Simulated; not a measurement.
# Ag3Sn3Y3, PBE: a self-consistent calculation at fixed positions

Program: an electronic-structure code (development build), plane waves with its own PAW datasets. The cell is a known structure type with other elements put in, at an estimated volume. It was generated, and needn't be a real material.

## Input

Lengths are in Å, energies in eV and positions fractional. Keys for the starting density, mixing and convergence are left out.

```yaml
crystal:
  lattice:
    - [2.461979, 4.264269, 0.0]
    - [-2.461979, 4.264269, 0.0]
    - [0.0, 0.0, 11.17241]
  atoms:
    - { symbol: Ag, position: [0.3333, 0.3334, 0.1849] }
    - { symbol: Ag, position: [0.3334, 0.3333, 0.8151] }
    - { symbol: Sn, position: [0.3333, 0.3334, 0.5] }
    - { symbol: "Y", position: [0.0, 0.0, 0.33333] }
    - { symbol: "Y", position: [0.0, 0.0, 0.66667] }
    - { symbol: "Y", position: [0.0, 0.0, 0.0] }
    - { symbol: Ag, position: [0.6667, 0.6666, 0.5] }
    - { symbol: Sn, position: [0.6667, 0.6666, 0.14605] }
    - { symbol: Sn, position: [0.6666, 0.6667, 0.85395] }
kpoints:
  mp_grid: { grid: [4, 4, 2], shift: [0.0, 0.0, 0.5] }
magnetization:
  spin_polarized: false
scf:
  occupations: { method: fermi_dirac }
  lower_state_search: "off"
hamiltonian:
  pseudopotentials: { kind: paw }
  xc: pbe
basis:
  ecutwfc: 420
```

## Result

- Free energy: -52394.9914 eV per cell, -5821.6657 eV per atom (its zero depends on the PAW datasets)
- Energy extrapolated to zero smearing: -52394.9000 eV per cell
- Valence electrons: 132
- k-points at the start of the run: 16
- Spin: not polarised

Electrons near each atom are the smooth valence density's integral over a sphere (radii in Å: Ag 1.40, Sn 1.40, Y 1.40). The spheres may overlap, only waves up to 11 Å⁻¹ are summed, and the values aren't ionic charges.

| Atom | Electrons |
|---|---|
| Ag 1 | 18.05 |
| Ag 2 | 18.05 |
| Sn 3 | 12.27 |
| Y 4 | 8.73 |
| Y 5 | 8.73 |
| Y 6 | 8.78 |
| Ag 7 | 18.06 |
| Sn 8 | 12.28 |
| Sn 9 | 12.28 |

Long-wave Fourier components of the smooth valence density, as the integral over the cell of the density times exp(-iG·r), in electrons:

| h k l | d, Å | Re | Im |
|---|---|---|---|
| 0 0 1 | 11.172 | -0.90 | 0.00 |
| 0 0 2 | 5.586 | -0.56 | 0.00 |
| 0 1 0 | 4.264 | -17.1 | -4.27 |
| 1 0 0 | 4.264 | -17.1 | -4.27 |
| 1 1 0 | 4.264 | -17.1 | 4.27 |
| 0 1 1 | 3.984 | 0.47 | -3.91 |
| 0 1 -1 | 3.984 | 0.47 | -3.94 |
| 1 0 1 | 3.984 | 0.45 | -3.94 |
| 1 0 -1 | 3.984 | 0.46 | -3.91 |
| 1 1 1 | 3.984 | 0.46 | 3.93 |
| 1 1 -1 | 3.984 | 0.46 | 3.93 |
| 0 0 3 | 3.724 | -49.8 | 0.00 |
| 0 1 2 | 3.390 | 0.38 | 16.2 |
| 0 1 -2 | 3.390 | 0.38 | 16.2 |

This state isn't known to be the ground state.
